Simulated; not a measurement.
# CaSe, HSE06: a self-consistent calculation at fixed positions

Program: an electronic-structure code (development build), plane waves with its own PAW datasets. The cell is a known structure type with other elements put in, at an estimated volume. It was generated, and needn't be a real material.

## Input

Lengths are in Å, energies in eV and positions fractional. Keys for the starting density, mixing and convergence are left out.

```yaml
crystal:
  lattice:
    - [0.0, 3.057101, 3.057101]
    - [3.057101, 0.0, 3.057101]
    - [3.057101, 3.057101, 0.0]
  atoms:
    - { symbol: Ca, position: [0.0, 0.0, 0.0] }
    - { symbol: Se, position: [0.5, 0.5, 0.5] }
kpoints:
  mp_grid: { grid: [3, 3, 3], shift: [0, 0, 0] }
magnetization:
  spin_polarized: false
scf:
  occupations: { method: fermi_dirac }
hamiltonian:
  pseudopotentials: { kind: paw }
  xc: hse06
basis:
  ecutwfc: 420
```

## Result

The hybrid ran on the mesh above. Its free energy and density were then corrected to a 5×5×5 mesh, by adding the change that a PBE run showed between the two meshes.

- Free energy: -7292.4917 eV per cell, -3646.2459 eV per atom (its zero depends on the PAW datasets)
- Valence electrons: 26
- k-points at the start of the run: 4
- Spin: not polarised

Electrons near each atom are the smooth valence density's integral over a sphere (radii in Å: Ca 1.40, Se 1.40). The spheres may overlap, only waves up to 11 Å⁻¹ are summed, and the values aren't ionic charges.

| Atom | Electrons |
|---|---|
| Ca 1 | 8.31 |
| Se 2 | 15.06 |

Long-wave Fourier components of the smooth valence density, as its integral over the cell times exp(-iG·r), in electrons:

| h k l | d, Å | Re | Im |
|---|---|---|---|
| 0 0 1 | 3.530 | -5.80 | 0.00 |
| 0 1 0 | 3.530 | -5.80 | 0.00 |
| 1 0 0 | 3.530 | -5.80 | 0.00 |
| 1 1 1 | 3.530 | -5.80 | 0.00 |
| 0 1 1 | 3.057 | 16.7 | 0.00 |
| 1 0 1 | 3.057 | 16.7 | 0.00 |
| 1 1 0 | 3.057 | 16.7 | 0.00 |
| 1 2 1 | 2.162 | 12.3 | 0.00 |
| 2 1 1 | 2.162 | 12.3 | 0.00 |
| 0 1 -1 | 2.162 | 12.3 | 0.00 |
| 1 0 -1 | 2.162 | 12.3 | 0.00 |
| 1 1 2 | 2.162 | 12.3 | 0.00 |
| 1 -1 0 | 2.162 | 12.3 | 0.00 |
| 0 1 2 | 1.843 | -3.90 | 0.00 |

This state isn't known to be the ground state.
